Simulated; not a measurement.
# Mn3I6, r2SCAN: a self-consistent calculation at fixed positions

Program: an electronic-structure code (development build), plane waves with its own PAW datasets. The cell is a slab in vacuum. It was generated, and needn't be a real material.

## Input

Lengths are in Å, energies in eV and positions fractional. Keys for the starting density, mixing and convergence are left out.

```yaml
crystal:
  lattice:
    - [6.611061, 0.0, 0.0]
    - [0.128759, -4.057539, 0.0]
    - [0.0, 0.0, 26.62154748]
  atoms:
    - { symbol: Mn, position: [0.018775, 0.449732, 0.40640851], spin: 4.5 }
    - { symbol: Mn, position: [0.011382, 0.964754, 0.53402581], spin: -4.5 }
    - { symbol: Mn, position: [0.997281, 0.50361, 0.68070977], spin: 4.5 }
    - { symbol: I, position: [0.242809, 0.896929, 0.35230376], spin: 0.0 }
    - { symbol: I, position: [0.247522, 0.487541, 0.50352678], spin: 0.0 }
    - { symbol: I, position: [0.255043, 0.984869, 0.62788554], spin: 0.0 }
    - { symbol: I, position: [0.786754, 0.439303, 0.31929023], spin: 0.0 }
    - { symbol: I, position: [0.724613, 0.925135, 0.45915262], spin: 0.0 }
    - { symbol: I, position: [0.764641, 0.45195, 0.58900358], spin: 0.0 }
kpoints:
  mp_grid: { grid: [3, 5, 1], shift: [0.0, 0.0, 0.0] }
magnetization:
  spin_polarized: true
scf:
  occupations: { method: fermi_dirac }
hamiltonian:
  pseudopotentials: { kind: paw }
  xc: r2scan
efield:
  axis: 3
  dipole_correction: true
basis:
  ecutwfc: 500
```

## Result

- Free energy: -56883.6200 eV per cell, -6320.4022 eV per atom (its zero depends on the PAW datasets)
- Energy extrapolated to zero smearing: -56883.5663 eV per cell
- Valence electrons: 147
- k-points at the start of the run: 8
- Spin: collinear
- Total spin moment of the cell: about 5.1 μB

Electrons near each atom are the smooth valence density's integral over a sphere (radii in Å: Mn 1.40, I 1.40). The spheres may overlap, only waves up to 11 Å⁻¹ are summed, and the values aren't ionic charges. The spin moments are the program's own, from other spheres that don't overlap.

| Atom | Electrons | Spin moment, μB |
|---|---|---|
| Mn 1 | 13.70 | 4.47 |
| Mn 2 | 13.93 | -4.35 |
| Mn 3 | 13.57 | 4.84 |
| I 4 | 15.05 | -0.07 |
| I 5 | 15.20 | -0.04 |
| I 6 | 15.11 | 0.07 |
| I 7 | 15.01 | -0.22 |
| I 8 | 15.12 | 0.00 |
| I 9 | 15.14 | -0.01 |

Long-wave Fourier components of the smooth valence density, as its integral over the cell times exp(-iG·r), in electrons:

| h k l | d, Å | Re | Im |
|---|---|---|---|
| 0 0 1 | 26.622 | -110 | -3.26 |
| 0 0 2 | 13.311 | 31.7 | 0.73 |
| 0 0 3 | 8.874 | 21.5 | 5.95 |
| 0 0 4 | 6.655 | -19.8 | -9.47 |
| 1 0 0 | 6.608 | 43.3 | -2.88 |
| 1 0 1 | 6.413 | -23.2 | 8.26 |
| 1 0 -1 | 6.413 | -37.8 | -1.62 |
| 1 0 2 | 5.919 | 0.12 | -3.91 |
| 1 0 -2 | 5.919 | 9.98 | 0.44 |
| 0 0 5 | 5.324 | -10.3 | 5.45 |
| 1 0 3 | 5.300 | 6.10 | -9.20 |
| 1 0 -3 | 5.300 | 12.7 | 0.67 |
| 1 0 4 | 4.689 | -0.06 | 13.4 |
| 1 0 -4 | 4.689 | -9.68 | 2.78 |

This state isn't known to be the ground state.
